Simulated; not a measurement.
# As4Se6, BLYP: a self-consistent calculation at fixed positions

Program: an electronic-structure code (development build), plane waves with its own PAW datasets. The cell is a slab in vacuum. It was generated, and needn't be a real material.

## Input

Lengths are in Å, energies in eV and positions fractional. Keys for the starting density, mixing and convergence are left out.

```yaml
crystal:
  lattice:
    - [9.620581, 0.0, 0.0]
    - [0.663391, -6.648827, 0.0]
    - [0.0, 0.0, 19.794494]
  atoms:
    - { symbol: As, position: [0.889249, 0.223279, 0.57058766] }
    - { symbol: As, position: [0.153765, 0.451383, 0.50387337] }
    - { symbol: As, position: [0.588628, 0.206632, 0.4530968] }
    - { symbol: As, position: [0.452889, 0.745649, 0.43614525] }
    - { symbol: Se, position: [0.743875, 0.929878, 0.53228598] }
    - { symbol: Se, position: [0.287386, 0.797428, 0.53041522] }
    - { symbol: Se, position: [0.680072, 0.42139, 0.49042691] }
    - { symbol: Se, position: [0.379528, 0.237547, 0.55484626] }
    - { symbol: Se, position: [0.942634, 0.715935, 0.42941234] }
    - { symbol: Se, position: [0.016358, 0.212817, 0.47004478] }
kpoints:
  mp_grid: { grid: [2, 3, 1], shift: [0.5, 0.0, 0.0] }
magnetization:
  spin_polarized: false
scf:
  occupations: { method: fermi_dirac, width: 0.0326 }
  lower_state_search: "off"
hamiltonian:
  pseudopotentials: { kind: paw }
  xc: blyp
efield:
  axis: 3
  dipole_correction: true
basis:
  ecutwfc: 420
```

## Result

- Free energy: -52341.8674 eV per cell, -5234.1867 eV per atom (its zero depends on the PAW datasets)
- Energy extrapolated to zero smearing: -52341.8516 eV per cell
- Valence electrons: 156
- k-points at the start of the run: 3
- Spin: not polarised

Electrons near each atom are the smooth valence density's integral over a sphere (radii in Å: As 1.40, Se 1.40). The spheres may overlap, only waves up to 11 Å⁻¹ are summed, and the values aren't ionic charges.

| Atom | Electrons |
|---|---|
| As 1 | 13.83 |
| As 2 | 13.88 |
| As 3 | 14.49 |
| As 4 | 13.63 |
| Se 5 | 14.75 |
| Se 6 | 14.73 |
| Se 7 | 15.57 |
| Se 8 | 14.73 |
| Se 9 | 14.62 |
| Se 10 | 15.06 |

Long-wave Fourier components of the smooth valence density, as its integral over the cell times exp(-iG·r), in electrons:

| h k l | d, Å | Re | Im |
|---|---|---|---|
| 0 0 1 | 19.794 | -148 | -2.53 |
| 0 0 2 | 9.897 | 124 | 4.30 |
| 1 0 0 | 9.573 | 1.07 | 8.28 |
| 1 0 1 | 8.618 | 2.42 | -6.96 |
| 1 0 -1 | 8.618 | -3.81 | -7.82 |
| 1 0 2 | 6.881 | -6.19 | 4.43 |
| 1 0 -2 | 6.881 | 5.79 | 5.57 |
| 0 1 0 | 6.649 | -1.39 | -18.0 |
| 0 0 3 | 6.598 | -91.8 | -4.80 |
| 0 1 1 | 6.303 | 13.2 | 22.8 |
| 0 1 -1 | 6.303 | -9.46 | 12.7 |
| 1 1 0 | 5.734 | 8.02 | 4.15 |
| 0 1 2 | 5.519 | -22.1 | -26.0 |
| 0 1 -2 | 5.519 | 15.8 | -7.57 |

This state isn't known to be the ground state.
